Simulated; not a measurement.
# P12Cu3, r2SCAN: a self-consistent calculation at fixed positions

Program: an electronic-structure code (development build), plane waves with its own PAW datasets. The cell is a known structure type with other elements put in, at an estimated volume. It was generated, and needn't be a real material.

## Input

Lengths are in Å, energies in eV and positions fractional. Keys for the starting density, mixing and convergence are left out.

```yaml
crystal:
  lattice:
    - [7.51286634, 0.0, 0.0]
    - [-2.56775356, 6.66141096, 0.0]
    - [-0.02876687, -0.92908175, 4.61650068]
  atoms:
    - { symbol: P, position: [0.1249, 0.2961, 0.7952] }
    - { symbol: P, position: [0.8751, 0.7039, 0.2048] }
    - { symbol: P, position: [0.7685, 0.8321, 0.6086] }
    - { symbol: P, position: [0.2315, 0.1679, 0.3914] }
    - { symbol: Cu, position: [0.3286, 0.62065, 0.05828] }
    - { symbol: Cu, position: [0.6714, 0.37935, 0.94172] }
    - { symbol: P, position: [0.5489, 0.5729, 0.7271] }
    - { symbol: P, position: [0.4511, 0.4271, 0.2729] }
    - { symbol: Cu, position: [0.0, 0.0, 0.0] }
    - { symbol: P, position: [0.563, 0.9144, 0.3405] }
    - { symbol: P, position: [0.437, 0.0856, 0.6595] }
    - { symbol: P, position: [0.099, 0.6317, 0.4021] }
    - { symbol: P, position: [0.901, 0.3683, 0.5979] }
    - { symbol: P, position: [0.2148, 0.8378, 0.822] }
    - { symbol: P, position: [0.7852, 0.1622, 0.178] }
kpoints:
  mp_grid: { grid: [3, 3, 4], shift: [0.0, 0.0, 0.0] }
magnetization:
  spin_polarized: false
scf:
  occupations: { method: gaussian, width: 0.0758 }
  lower_state_search: "off"
hamiltonian:
  pseudopotentials: { kind: paw }
  xc: r2scan
basis:
  ecutwfc: 500
```

## Result

- Free energy: -29003.2055 eV per cell, -1933.5470 eV per atom (its zero depends on the PAW datasets)
- Energy extrapolated to zero smearing: -29003.1990 eV per cell
- Valence electrons: 117
- k-points at the start of the run: 19
- Spin: not polarised

Electrons near each atom are the smooth valence density's integral over a sphere (radii in Å: P 1.39, Cu 1.40). The spheres may overlap, only waves up to 11 Å⁻¹ are summed, and the values aren't ionic charges.

| Atom | Electrons |
|---|---|
| P 1 | 4.83 |
| P 2 | 4.83 |
| P 3 | 4.91 |
| P 4 | 4.91 |
| Cu 5 | 19.07 |
| Cu 6 | 19.07 |
| P 7 | 4.96 |
| P 8 | 4.96 |
| Cu 9 | 19.07 |
| P 10 | 4.88 |
| P 11 | 4.88 |
| P 12 | 4.90 |
| P 13 | 4.90 |
| P 14 | 4.78 |
| P 15 | 4.78 |

Long-wave Fourier components of the smooth valence density, as its integral over the cell times exp(-iG·r), in electrons:

| h k l | d, Å | Re | Im |
|---|---|---|---|
| 1 0 0 | 6.989 | 0.76 | 0.00 |
| 0 1 0 | 6.530 | -7.98 | 0.00 |
| 1 -1 0 | 5.993 | 9.24 | 0.00 |
| 0 0 1 | 4.617 | 38.2 | 0.00 |
| 0 1 -1 | 4.178 | -14.0 | 0.00 |
| 1 1 0 | 4.082 | 41.0 | 0.00 |
| 1 0 -1 | 3.998 | 9.60 | 0.00 |
| 1 -1 1 | 3.878 | 19.4 | 0.00 |
| 1 0 1 | 3.721 | -4.13 | 0.00 |
| 2 -1 0 | 3.696 | 37.6 | 0.00 |
| 2 0 0 | 3.494 | -1.72 | 0.00 |
| 1 -2 0 | 3.490 | 34.7 | 0.00 |
| 1 -1 -1 | 3.471 | -2.19 | 0.00 |
| 0 1 1 | 3.462 | 2.16 | 0.00 |

This state isn't known to be the ground state.
